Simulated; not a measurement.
# Cr2O2Cl2, a composed functional: a self-consistent calculation at fixed positions

Program: an electronic-structure code (development build), plane waves with its own PAW datasets. The cell is a known structure type with other elements put in, at an estimated volume. It was generated, and needn't be a real material.

## Input

Lengths are in Å, energies in eV and positions fractional. Keys for the starting density, mixing and convergence are left out.

```yaml
crystal:
  lattice:
    - [3.717534, 0.0, 0.0]
    - [0.0, 3.110295, 0.0]
    - [0.0, 0.0, 8.045194]
  atoms:
    - { symbol: Cr, position: [0.25, 0.25, 0.102], spin: 3.0 }
    - { symbol: Cr, position: [0.75, 0.75, 0.898], spin: 3.0 }
    - { symbol: O, position: [0.25, 0.75, 0.965] }
    - { symbol: O, position: [0.75, 0.25, 0.035] }
    - { symbol: Cl, position: [0.25, 0.75, 0.32] }
    - { symbol: Cl, position: [0.75, 0.25, 0.68] }
kpoints:
  mp_grid: { grid: [5, 6, 3], shift: [0, 0, 0] }
magnetization:
  spin_polarized: true
scf:
  occupations: { method: fermi_dirac }
hamiltonian:
  pseudopotentials: { kind: paw }
  xc:
    exchange: pbe
    correlation: pbe
    exx: { coeff: 0.241, omega: 0.326 }
basis:
  ecutwfc: 420
```

## Result

- Free energy: -10053.7768 eV per cell, -1675.6295 eV per atom (its zero depends on the PAW datasets)
- Energy extrapolated to zero smearing: -10053.7768 eV per cell
- Valence electrons: 54
- k-points at the start of the run: 24
- Spin: collinear
- Total spin moment of the cell: about 6.0 μB

Electrons near each atom are the smooth valence density's integral over a sphere (radii in Å: Cr 1.40, O 0.95, Cl 1.28). The spheres may overlap, only waves up to 11 Å⁻¹ are summed, and the values aren't ionic charges. The spin moments are the program's own, from other spheres that don't overlap.

| Atom | Electrons | Spin moment, μB |
|---|---|---|
| Cr 1 | 14.25 | 2.39 |
| Cr 2 | 14.25 | 2.39 |
| O 3 | 5.91 | 0.03 |
| O 4 | 5.91 | 0.03 |
| Cl 5 | 6.30 | 0.01 |
| Cl 6 | 6.30 | 0.01 |

Long-wave Fourier components of the smooth valence density, as its integral over the cell times exp(-iG·r), in electrons:

| h k l | d, Å | Re | Im |
|---|---|---|---|
| 0 0 1 | 8.045 | 26.6 | 0.00 |
| 0 0 2 | 4.023 | 9.27 | 0.00 |
| 1 0 1 | 3.375 | -17.1 | 0.00 |
| 1 0 -1 | 3.375 | 17.1 | 0.00 |
| 0 1 1 | 2.901 | -6.65 | 0.00 |
| 0 1 -1 | 2.901 | 6.65 | 0.00 |
| 1 0 2 | 2.730 | -8.58 | 0.00 |
| 1 0 -2 | 2.730 | 8.58 | 0.00 |
| 0 0 3 | 2.682 | 6.40 | 0.00 |
| 0 1 2 | 2.461 | -22.5 | 0.00 |
| 0 1 -2 | 2.461 | 22.5 | 0.00 |
| 1 1 0 | 2.385 | -3.54 | 0.00 |
| 1 -1 0 | 2.385 | 3.54 | 0.00 |
| 1 1 1 | 2.287 | -6.81 | 0.00 |

This state isn't known to be the ground state.
